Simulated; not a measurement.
# SNa2, PBE: a self-consistent calculation at fixed positions

Program: an electronic-structure code (development build), plane waves with its own PAW datasets. The cell is a known structure type with other elements put in, then strained and with its atoms displaced. It was generated, and needn't be a real material.

## Input

Lengths are in Å, energies in eV and positions fractional. Keys for the starting density, mixing and convergence are left out.

```yaml
crystal:
  lattice:
    - [0.02388, 3.381635, 3.371905]
    - [3.383612, 0.021415, 3.37437]
    - [3.373452, 3.373939, 0.031576]
  atoms:
    - { symbol: S, position: [0.980126, 0.984803, 0.990446] }
    - { symbol: Na, position: [0.264637, 0.242527, 0.245539] }
    - { symbol: Na, position: [0.746356, 0.728743, 0.744934] }
kpoints:
  mp_grid: { grid: [5, 5, 5], shift: [0.5, 0.0, 0.5] }
magnetization:
  spin_polarized: false
scf:
  occupations: { method: fermi_dirac }
  lower_state_search: "off"
hamiltonian:
  pseudopotentials: { kind: paw }
  xc: pbe
basis:
  ecutwfc: 420
```

## Result

- Free energy: -3878.0853 eV per cell, -1292.6951 eV per atom (its zero depends on the PAW datasets)
- Energy extrapolated to zero smearing: -3878.0853 eV per cell
- Valence electrons: 24
- k-points at the start of the run: 63
- Spin: not polarised

Electrons near each atom are the smooth valence density's integral over a sphere (radii in Å: S 1.32, Na 1.40). The spheres may overlap, only waves up to 11 Å⁻¹ are summed, and the values aren't ionic charges.

| Atom | Electrons |
|---|---|
| S 1 | 5.27 |
| Na 2 | 8.27 |
| Na 3 | 8.26 |

Long-wave Fourier components of the smooth valence density, as its integral over the cell times exp(-iG·r), in electrons:

| h k l | d, Å | Re | Im |
|---|---|---|---|
| 1 1 1 | 3.914 | 5.27 | 1.23 |
| 0 1 0 | 3.881 | 3.26 | 0.32 |
| 1 0 0 | 3.877 | 3.04 | 0.53 |
| 0 0 1 | 3.865 | 3.85 | 0.23 |
| 1 0 1 | 3.367 | -10.7 | 0.66 |
| 0 1 1 | 3.366 | -10.6 | -1.16 |
| 1 1 0 | 3.357 | -10.7 | -0.06 |
| 1 2 1 | 2.389 | 13.0 | 2.62 |
| 2 1 1 | 2.388 | 13.2 | 1.19 |
| 1 1 2 | 2.385 | 13.2 | 1.87 |
| 1 -1 0 | 2.376 | 13.3 | -1.44 |
| 0 1 -1 | 2.367 | 13.3 | 0.77 |
| 1 0 -1 | 2.365 | 13.3 | -0.67 |
| 1 2 2 | 2.039 | -0.86 | 0.00 |

This state isn't known to be the ground state.
